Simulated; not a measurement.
# Na2O6Fe4, PBE +U: a self-consistent calculation at fixed positions

Program: an electronic-structure code (development build), plane waves with its own PAW datasets. The cell matches entry 1529899 of the Crystallography Open Database, at 0.978 times its volume per atom.

## Input

Lengths are in Å, energies in eV and positions fractional. Keys for the starting density, mixing and convergence are left out.

```yaml
crystal:
  lattice:
    - [6.04912129, 0.0, 0.0]
    - [-1.51228032, 2.61934694, 0.0]
    - [0.0, 0.0, 7.72071963]
  atoms:
    - { symbol: Na, position: [0.0, 0.0, 0.5] }
    - { symbol: Na, position: [0.5, 0.0, 0.5] }
    - { symbol: O, position: [0.166665, 0.66667, 0.665] }
    - { symbol: O, position: [0.666665, 0.66667, 0.665] }
    - { symbol: O, position: [0.333335, 0.33333, 0.335] }
    - { symbol: O, position: [0.833335, 0.33333, 0.335] }
    - { symbol: O, position: [0.0, 0.0, 0.0] }
    - { symbol: O, position: [0.5, 0.0, 0.0] }
    - { symbol: Fe, position: [0.166665, 0.66667, 0.1647], spin: 4.0 }
    - { symbol: Fe, position: [0.666665, 0.66667, 0.1647], spin: 4.0 }
    - { symbol: Fe, position: [0.333335, 0.33333, 0.8353], spin: 4.0 }
    - { symbol: Fe, position: [0.833335, 0.33333, 0.8353], spin: 4.0 }
kpoints:
  mp_grid: { grid: [4, 7, 3], shift: [0.5, 0.0, 0.0] }
magnetization:
  spin_polarized: true
scf:
  occupations: { method: fermi_dirac }
hamiltonian:
  pseudopotentials: { kind: paw }
  xc: pbe
  hubbard: { projectors: atomic, sites: [{ species: Fe, l: d, u_eff: 6.42 }] }
basis:
  ecutwfc: 420
```

## Result

- Free energy: -24287.0341 eV per cell, -2023.9195 eV per atom (its zero depends on the PAW datasets)
- Energy extrapolated to zero smearing: -24286.9313 eV per cell
- Valence electrons: 118
- k-points at the start of the run: 42 (the crystal's symmetry wasn't imposed)
- Spin: collinear
- Total spin moment of the cell: about 14.0 μB

Electrons near each atom are the smooth valence density's integral over a sphere (radii in Å: Na 1.40, O 0.95, Fe 1.40). The spheres may overlap, only waves up to 11 Å⁻¹ are summed, and the values aren't ionic charges. The spin moments are the program's own, from other spheres that don't overlap.

| Atom | Electrons | Spin moment, μB |
|---|---|---|
| Na 1 | 9.02 | 0.00 |
| Na 2 | 9.02 | 0.00 |
| O 3 | 5.62 | -0.22 |
| O 4 | 5.62 | -0.22 |
| O 5 | 5.62 | -0.22 |
| O 6 | 5.62 | -0.22 |
| O 7 | 5.71 | 0.00 |
| O 8 | 5.71 | 0.00 |
| Fe 9 | 15.34 | 3.41 |
| Fe 10 | 15.34 | 3.41 |
| Fe 11 | 15.34 | 3.41 |
| Fe 12 | 15.34 | 3.41 |

Long-wave Fourier components of the smooth valence density, as its integral over the cell times exp(-iG·r), in electrons:

| h k l | d, Å | Re | Im |
|---|---|---|---|
| 0 0 1 | 7.721 | 13.2 | 0.00 |
| 0 0 2 | 3.860 | -9.31 | 0.00 |
| 1 -1 1 | 2.816 | -0.08 | 0.00 |
| 1 -1 -1 | 2.816 | 0.08 | 0.00 |
| 0 1 0 | 2.619 | -8.19 | 0.00 |
| 2 0 0 | 2.619 | -8.12 | 0.00 |
| 2 -1 0 | 2.619 | -8.20 | 0.00 |
| 0 0 3 | 2.574 | -29.8 | 0.00 |
| 0 1 1 | 2.481 | 7.48 | 0.00 |
| 0 1 -1 | 2.481 | -29.2 | 0.00 |
| 2 0 1 | 2.481 | -29.0 | 0.00 |
| 2 0 -1 | 2.481 | 7.42 | 0.00 |
| 2 -1 1 | 2.481 | 7.48 | 0.00 |
| 2 -1 -1 | 2.481 | -29.2 | 0.00 |

This state isn't known to be the ground state.
